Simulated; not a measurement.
# La2Os4, PBE: a self-consistent calculation at fixed positions

Program: an electronic-structure code (development build), plane waves with its own PAW datasets. The cell is strained, with displaced atoms. It was generated, and needn't be a real material.

## Input

Lengths are in Å, energies in eV and positions fractional. Keys for the starting density, mixing and convergence are left out.

```yaml
crystal:
  lattice:
    - [0.005166, 3.912528, 3.908686]
    - [3.870037, 0.031121, 3.88273]
    - [3.878527, 3.895063, 0.022631]
  atoms:
    - { symbol: La, position: [0.003053, 0.98488, 0.992543] }
    - { symbol: La, position: [0.233734, 0.265196, 0.235954] }
    - { symbol: Os, position: [0.601858, 0.646645, 0.623707] }
    - { symbol: Os, position: [0.146946, 0.594901, 0.622911] }
    - { symbol: Os, position: [0.635158, 0.613847, 0.134726] }
    - { symbol: Os, position: [0.609509, 0.14594, 0.607533] }
kpoints:
  mp_grid: { grid: [4, 4, 4], shift: [0.0, 0.0, 0.0] }
magnetization:
  spin_polarized: false
scf:
  occupations: { method: fermi_dirac }
  lower_state_search: "off"
hamiltonian:
  pseudopotentials: { kind: paw }
  xc: pbe
basis:
  ecutwfc: 420
```

## Result

- Free energy: -58038.2640 eV per cell, -9673.0440 eV per atom (its zero depends on the PAW datasets)
- Energy extrapolated to zero smearing: -58038.1466 eV per cell
- Valence electrons: 86
- k-points at the start of the run: 36
- Spin: not polarised

Electrons near each atom are the smooth valence density's integral over a sphere (radii in Å: La 1.40, Os 1.40). The spheres may overlap, only waves up to 11 Å⁻¹ are summed, and the values aren't ionic charges.

| Atom | Electrons |
|---|---|
| La 1 | 8.40 |
| La 2 | 8.42 |
| Os 3 | 14.88 |
| Os 4 | 14.94 |
| Os 5 | 14.91 |
| Os 6 | 14.94 |

Long-wave Fourier components of the smooth valence density, as its integral over the cell times exp(-iG·r), in electrons:

| h k l | d, Å | Re | Im |
|---|---|---|---|
| 1 1 1 | 4.504 | -10.6 | -10.3 |
| 1 0 0 | 4.497 | -12.6 | 7.66 |
| 0 0 1 | 4.470 | -11.6 | 9.20 |
| 0 1 0 | 4.457 | -13.3 | 8.86 |
| 1 0 1 | 3.888 | 7.00 | -0.76 |
| 1 1 0 | 3.884 | -0.04 | 0.37 |
| 0 1 1 | 3.872 | 0.91 | 1.17 |
| 2 1 1 | 2.765 | 6.59 | 0.78 |
| 1 1 2 | 2.748 | 6.43 | 4.12 |
| 1 0 -1 | 2.743 | 6.64 | 2.12 |
| 1 2 1 | 2.741 | 6.38 | 4.38 |
| 1 -1 0 | 2.739 | 6.77 | 2.23 |
| 0 1 -1 | 2.731 | 6.61 | 0.70 |
| 2 1 2 | 2.354 | 10.8 | -13.1 |

This state isn't known to be the ground state.
